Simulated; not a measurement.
# Sr2F12Pb2, r2SCAN: a self-consistent calculation at fixed positions

Program: an electronic-structure code (development build), plane waves with its own PAW datasets. The cell is disordered. It was generated, and needn't be a real material.

## Input

Lengths are in Å, energies in eV and positions fractional. Keys for the starting density, mixing and convergence are left out.

```yaml
crystal:
  lattice:
    - [6.220864, -1.095574, -1.133622]
    - [-0.696624, 6.930163, -0.042735]
    - [-0.549219, 0.493828, 6.368435]
  atoms:
    - { symbol: Sr, position: [0.684859, 0.062809, 0.609467] }
    - { symbol: Sr, position: [0.103708, 0.739033, 0.674989] }
    - { symbol: F, position: [0.255839, 0.391295, 0.814745] }
    - { symbol: F, position: [0.684953, 0.727523, 0.358552] }
    - { symbol: F, position: [0.353967, 0.989007, 0.059726] }
    - { symbol: F, position: [0.601954, 0.579245, 0.007426] }
    - { symbol: F, position: [0.536572, 0.391321, 0.380368] }
    - { symbol: F, position: [0.586774, 0.384196, 0.802305] }
    - { symbol: F, position: [0.52532, 0.635606, 0.699911] }
    - { symbol: F, position: [0.160551, 0.155508, 0.937446] }
    - { symbol: F, position: [0.867446, 0.51069, 0.992656] }
    - { symbol: F, position: [0.336598, 0.383905, 0.557458] }
    - { symbol: F, position: [0.923379, 0.251607, 0.052993] }
    - { symbol: F, position: [0.528679, 0.829787, 0.000114] }
    - { symbol: Pb, position: [0.946629, 0.888698, 0.127793] }
    - { symbol: Pb, position: [0.268783, 0.603456, 0.226169] }
kpoints:
  mp_grid: { grid: [3, 3, 3], shift: [0.0, 0.5, 0.0] }
magnetization:
  spin_polarized: false
scf:
  occupations: { method: fermi_dirac, width: 0.0525 }
  lower_state_search: "off"
hamiltonian:
  pseudopotentials: { kind: paw }
  xc: r2scan
basis:
  ecutwfc: 500
```

## Result

- Free energy: -40650.3394 eV per cell, -2540.6462 eV per atom (its zero depends on the PAW datasets)
- Energy extrapolated to zero smearing: -40650.2864 eV per cell
- Valence electrons: 132
- k-points at the start of the run: 14
- Spin: not polarised

Electrons near each atom are the smooth valence density's integral over a sphere (radii in Å: Sr 1.40, F 0.96, Pb 1.40). The spheres may overlap, only waves up to 11 Å⁻¹ are summed, and the values aren't ionic charges.

| Atom | Electrons |
|---|---|
| Sr 1 | 7.83 |
| Sr 2 | 7.87 |
| F 3 | 6.55 |
| F 4 | 6.68 |
| F 5 | 6.61 |
| F 6 | 6.54 |
| F 7 | 6.60 |
| F 8 | 6.53 |
| F 9 | 6.63 |
| F 10 | 6.59 |
| F 11 | 6.61 |
| F 12 | 6.55 |
| F 13 | 6.63 |
| F 14 | 6.62 |
| Pb 15 | 11.79 |
| Pb 16 | 11.71 |

Long-wave Fourier components of the smooth valence density, as the integral over the cell of the density times exp(-iG·r), in electrons:

| h k l | d, Å | Re | Im |
|---|---|---|---|
| 0 1 0 | 6.715 | -18.5 | 11.6 |
| 0 0 1 | 6.170 | 26.6 | 1.12 |
| 1 0 0 | 5.973 | -14.7 | -3.01 |
| 1 -1 0 | 5.163 | 22.0 | 7.09 |
| 1 0 -1 | 4.991 | 11.5 | 7.05 |
| 0 1 1 | 4.560 | 20.0 | -4.57 |
| 0 1 -1 | 4.526 | -6.78 | 6.93 |
| 1 -1 -1 | 4.505 | -3.44 | -2.94 |
| 1 1 0 | 3.987 | 10.4 | 1.20 |
| 1 0 1 | 3.822 | 15.3 | -7.93 |
| 1 1 -1 | 3.642 | -5.00 | -28.0 |
| 1 -1 1 | 3.574 | -0.57 | -0.30 |
| 0 2 0 | 3.357 | 2.20 | 5.86 |
| 1 -2 0 | 3.308 | -8.30 | 0.92 |

This state isn't known to be the ground state.
